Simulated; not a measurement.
# Ru4Zn2Si2O8, r2SCAN: a self-consistent calculation at fixed positions

Program: an electronic-structure code (development build), plane waves with its own PAW datasets. The cell is a known structure type with other elements put in, at an estimated volume. It was generated, and needn't be a real material.

## Input

Lengths are in Å, energies in eV and positions fractional. Keys for the starting density, mixing and convergence are left out.

```yaml
crystal:
  lattice:
    - [6.600276, 0.0, 0.0]
    - [0.0, 5.114744, 0.0]
    - [-0.008603, 0.0, 4.926692]
  atoms:
    - { symbol: Ru, position: [0.746, 0.695, 0.997] }
    - { symbol: Ru, position: [0.246, 0.305, 0.497] }
    - { symbol: Ru, position: [0.505, 0.177, 0.997] }
    - { symbol: Ru, position: [0.005, 0.823, 0.497] }
    - { symbol: Zn, position: [0.003, 0.192, 0.999] }
    - { symbol: Zn, position: [0.503, 0.808, 0.499] }
    - { symbol: Si, position: [0.245, 0.688, 0.0] }
    - { symbol: Si, position: [0.745, 0.312, 0.5] }
    - { symbol: O, position: [0.724, 0.601, 0.435] }
    - { symbol: O, position: [0.224, 0.399, 0.935] }
    - { symbol: O, position: [0.556, 0.154, 0.437] }
    - { symbol: O, position: [0.056, 0.846, 0.937] }
    - { symbol: O, position: [0.935, 0.221, 0.359] }
    - { symbol: O, position: [0.435, 0.779, 0.859] }
    - { symbol: O, position: [0.286, 0.689, 0.302] }
    - { symbol: O, position: [0.786, 0.311, 0.802] }
kpoints:
  mp_grid: { grid: [3, 4, 4], shift: [0.0, 0.0, 0.5] }
magnetization:
  spin_polarized: false
scf:
  occupations: { method: cold, width: 0.234 }
  lower_state_search: "off"
hamiltonian:
  pseudopotentials: { kind: paw }
  xc: r2scan
basis:
  ecutwfc: 500
```

## Result

- Free energy: -36029.6940 eV per cell, -2251.8559 eV per atom (its zero depends on the PAW datasets)
- Energy extrapolated to zero smearing: -36029.6940 eV per cell
- Valence electrons: 144
- k-points at the start of the run: 18
- Spin: not polarised

Electrons near each atom are the smooth valence density's integral over a sphere (radii in Å: Ru 1.40, Zn 1.40, Si 1.40, O 0.95). The spheres may overlap, only waves up to 11 Å⁻¹ are summed, and the values aren't ionic charges.

| Atom | Electrons |
|---|---|
| Ru 1 | 14.98 |
| Ru 2 | 14.98 |
| Ru 3 | 15.00 |
| Ru 4 | 15.00 |
| Zn 5 | 12.87 |
| Zn 6 | 12.87 |
| Si 7 | 9.70 |
| Si 8 | 9.70 |
| O 9 | 6.03 |
| O 10 | 6.03 |
| O 11 | 6.01 |
| O 12 | 6.01 |
| O 13 | 6.03 |
| O 14 | 6.03 |
| O 15 | 6.04 |
| O 16 | 6.04 |

Long-wave Fourier components of the smooth valence density, as its integral over the cell times exp(-iG·r), in electrons:

| h k l | d, Å | Re | Im |
|---|---|---|---|
| 0 1 0 | 5.115 | 3.64 | 0.00 |
| 1 1 0 | 4.043 | -8.50 | -1.58 |
| 1 -1 0 | 4.043 | 8.50 | 1.58 |
| 1 0 -1 | 3.951 | 1.50 | 9.63 |
| 1 0 1 | 3.945 | -1.31 | 7.62 |
| 0 1 1 | 3.548 | 0.47 | -8.13 |
| 0 1 -1 | 3.548 | -0.47 | -8.13 |
| 2 0 0 | 3.300 | 11.0 | -1.31 |
| 1 1 -1 | 3.127 | -2.04 | -1.48 |
| 1 -1 -1 | 3.127 | -2.04 | -1.48 |
| 1 1 1 | 3.124 | 1.16 | -2.71 |
| 1 -1 1 | 3.124 | 1.16 | -2.71 |
| 2 1 0 | 2.773 | 34.4 | -1.66 |
| 2 -1 0 | 2.773 | 34.4 | -1.66 |

This state isn't known to be the ground state.
